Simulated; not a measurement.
# Pr2Sb2As2, HSE06: a self-consistent calculation at fixed positions

Program: an electronic-structure code (development build), plane waves with its own PAW datasets. The cell is a known structure type with other elements put in, at an estimated volume. It was generated, and needn't be a real material.

## Input

Lengths are in Å, energies in eV and positions fractional. Keys for the starting density, mixing and convergence are left out.

```yaml
crystal:
  lattice:
    - [4.221557, 0.0, 0.0]
    - [0.0, 4.221557, 0.0]
    - [0.0, 0.0, 8.604777]
  atoms:
    - { symbol: Pr, position: [0.0, 0.5, 0.295], spin: 2.0 }
    - { symbol: Pr, position: [0.5, 0.0, 0.705], spin: -2.0 }
    - { symbol: Sb, position: [0.0, 0.0, 0.0] }
    - { symbol: Sb, position: [0.5, 0.5, 0.0] }
    - { symbol: As, position: [0.0, 0.5, 0.641] }
    - { symbol: As, position: [0.5, 0.0, 0.359] }
kpoints:
  mp_grid: { grid: [4, 4, 2], shift: [0, 0, 0] }
magnetization:
  spin_polarized: true
scf:
  occupations: { method: fermi_dirac, width: 0.1139 }
hamiltonian:
  pseudopotentials: { kind: paw }
  xc: hse06
basis:
  ecutwfc: 420
```

## Result

- Free energy: -36572.9577 eV per cell, -6095.4929 eV per atom (its zero depends on the PAW datasets)
- Energy extrapolated to zero smearing: -36572.8870 eV per cell
- Valence electrons: 86
- k-points at the start of the run: 12
- Spin: collinear
- Total spin moment of the cell: about 0.0 μB

Electrons near each atom are the smooth valence density's integral over a sphere (radii in Å: Pr 1.40, Sb 1.40, As 1.40). The spheres may overlap, only waves up to 11 Å⁻¹ are summed, and the values aren't ionic charges. The spin moments are the program's own, from other spheres that don't overlap.

| Atom | Electrons | Spin moment, μB |
|---|---|---|
| Pr 1 | 10.40 | 1.99 |
| Pr 2 | 10.40 | -1.99 |
| Sb 3 | 13.15 | 0.00 |
| Sb 4 | 13.15 | 0.00 |
| As 5 | 14.05 | 0.04 |
| As 6 | 14.05 | -0.04 |

Long-wave Fourier components of the smooth valence density, as its integral over the cell times exp(-iG·r), in electrons:

| h k l | d, Å | Re | Im |
|---|---|---|---|
| 0 0 1 | 8.605 | 3.31 | 0.00 |
| 0 0 2 | 4.302 | 3.64 | 0.00 |
| 0 1 1 | 3.790 | 0.00 | -3.77 |
| 0 1 -1 | 3.790 | 0.00 | 3.77 |
| 1 0 1 | 3.790 | 0.00 | 3.75 |
| 1 0 -1 | 3.790 | 0.00 | -3.76 |
| 0 1 2 | 3.013 | 0.00 | 13.9 |
| 0 1 -2 | 3.013 | 0.00 | -13.9 |
| 1 0 2 | 3.013 | 0.00 | -13.9 |
| 1 0 -2 | 3.013 | 0.00 | 13.9 |
| 1 1 0 | 2.985 | -13.3 | 0.00 |
| 1 -1 0 | 2.985 | -13.3 | 0.00 |
| 0 0 3 | 2.868 | 42.0 | 0.00 |
| 1 1 1 | 2.820 | 31.8 | 0.00 |

This state isn't known to be the ground state. A hybrid can settle in a wrong state on a partly filled d or f shell, so these values are doubtful.
